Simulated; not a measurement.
# O4F8Sb8, PBE: a self-consistent calculation at fixed positions

Program: an electronic-structure code (development build), plane waves with its own PAW datasets. The cell is a slab in vacuum. It was generated, and needn't be a real material.

## Input

Lengths are in Å, energies in eV and positions fractional. Keys for the starting density, mixing and convergence are left out.

```yaml
crystal:
  lattice:
    - [6.307888, 0.0, 0.0]
    - [0.711108, -5.979008, 0.0]
    - [0.0, 0.0, 20.179549]
  atoms:
    - { symbol: O, position: [0.416908, 0.432277, 0.14764] }
    - { symbol: O, position: [0.506777, 0.515623, 0.399106] }
    - { symbol: O, position: [0.609279, 0.626469, 0.045197] }
    - { symbol: O, position: [0.687943, 0.716636, 0.300644] }
    - { symbol: F, position: [0.538788, 0.905198, 0.177011] }
    - { symbol: F, position: [0.610865, 0.995507, 0.422782] }
    - { symbol: F, position: [0.170417, 0.501878, 0.030011] }
    - { symbol: F, position: [0.210306, 0.597657, 0.27775] }
    - { symbol: F, position: [0.510133, 0.151153, 0.026956] }
    - { symbol: F, position: [0.579482, 0.254398, 0.271588] }
    - { symbol: F, position: [0.887246, 0.542163, 0.17119] }
    - { symbol: F, position: [0.981616, 0.637679, 0.423504] }
    - { symbol: Sb, position: [0.732779, 0.320686, 0.100151] }
    - { symbol: Sb, position: [0.803726, 0.408942, 0.349149] }
    - { symbol: Sb, position: [0.331726, 0.742859, 0.101474] }
    - { symbol: Sb, position: [0.384138, 0.805361, 0.350243] }
    - { symbol: Sb, position: [0.272303, 0.277623, 0.220973] }
    - { symbol: Sb, position: [0.373024, 0.369921, 0.472845] }
    - { symbol: Sb, position: [0.844681, 0.851356, 0.23229] }
    - { symbol: Sb, position: [0.919963, 0.941517, 0.47524] }
kpoints:
  mp_grid: { grid: [3, 3, 1], shift: [0.5, 0.0, 0.0] }
magnetization:
  spin_polarized: false
scf:
  occupations: { method: fermi_dirac }
  lower_state_search: "off"
hamiltonian:
  pseudopotentials: { kind: paw }
  xc: pbe
basis:
  ecutwfc: 420
```

## Result

- Free energy: -60602.0381 eV per cell, -3030.1019 eV per atom (its zero depends on the PAW datasets)
- Energy extrapolated to zero smearing: -60601.8662 eV per cell
- Valence electrons: 200
- k-points at the start of the run: 5
- Spin: not polarised

Electrons near each atom are the smooth valence density's integral over a sphere (radii in Å: O 0.95, F 0.96, Sb 1.40). The spheres may overlap, only waves up to 11 Å⁻¹ are summed, and the values aren't ionic charges.

| Atom | Electrons |
|---|---|
| O 1 | 5.69 |
| O 2 | 5.74 |
| O 3 | 5.48 |
| O 4 | 5.75 |
| F 5 | 6.68 |
| F 6 | 6.65 |
| F 7 | 6.57 |
| F 8 | 6.67 |
| F 9 | 6.56 |
| F 10 | 6.67 |
| F 11 | 6.68 |
| F 12 | 6.67 |
| Sb 13 | 12.73 |
| Sb 14 | 12.90 |
| Sb 15 | 12.85 |
| Sb 16 | 12.94 |
| Sb 17 | 12.94 |
| Sb 18 | 13.01 |
| Sb 19 | 13.04 |
| Sb 20 | 12.86 |

Long-wave Fourier components of the smooth valence density, as its integral over the cell times exp(-iG·r), in electrons:

| h k l | d, Å | Re | Im |
|---|---|---|---|
| 0 0 1 | 20.180 | -9.90 | -126 |
| 0 0 2 | 10.090 | -0.20 | 0.92 |
| 0 0 3 | 6.726 | -9.86 | -36.0 |
| 1 0 0 | 6.264 | -29.8 | 8.41 |
| 1 0 1 | 5.982 | -3.16 | 13.5 |
| 1 0 -1 | 5.982 | -19.8 | -24.1 |
| 0 1 0 | 5.979 | -26.5 | 9.36 |
| 0 1 1 | 5.733 | -0.35 | 12.6 |
| 0 1 -1 | 5.733 | -20.3 | -23.3 |
| 1 0 2 | 5.322 | -9.74 | -0.41 |
| 1 0 -2 | 5.322 | 3.37 | -8.85 |
| 0 1 2 | 5.144 | -9.09 | -3.50 |
| 0 1 -2 | 5.144 | 8.09 | -9.16 |
| 0 0 4 | 5.045 | 6.56 | 4.16 |

This state isn't known to be the ground state.
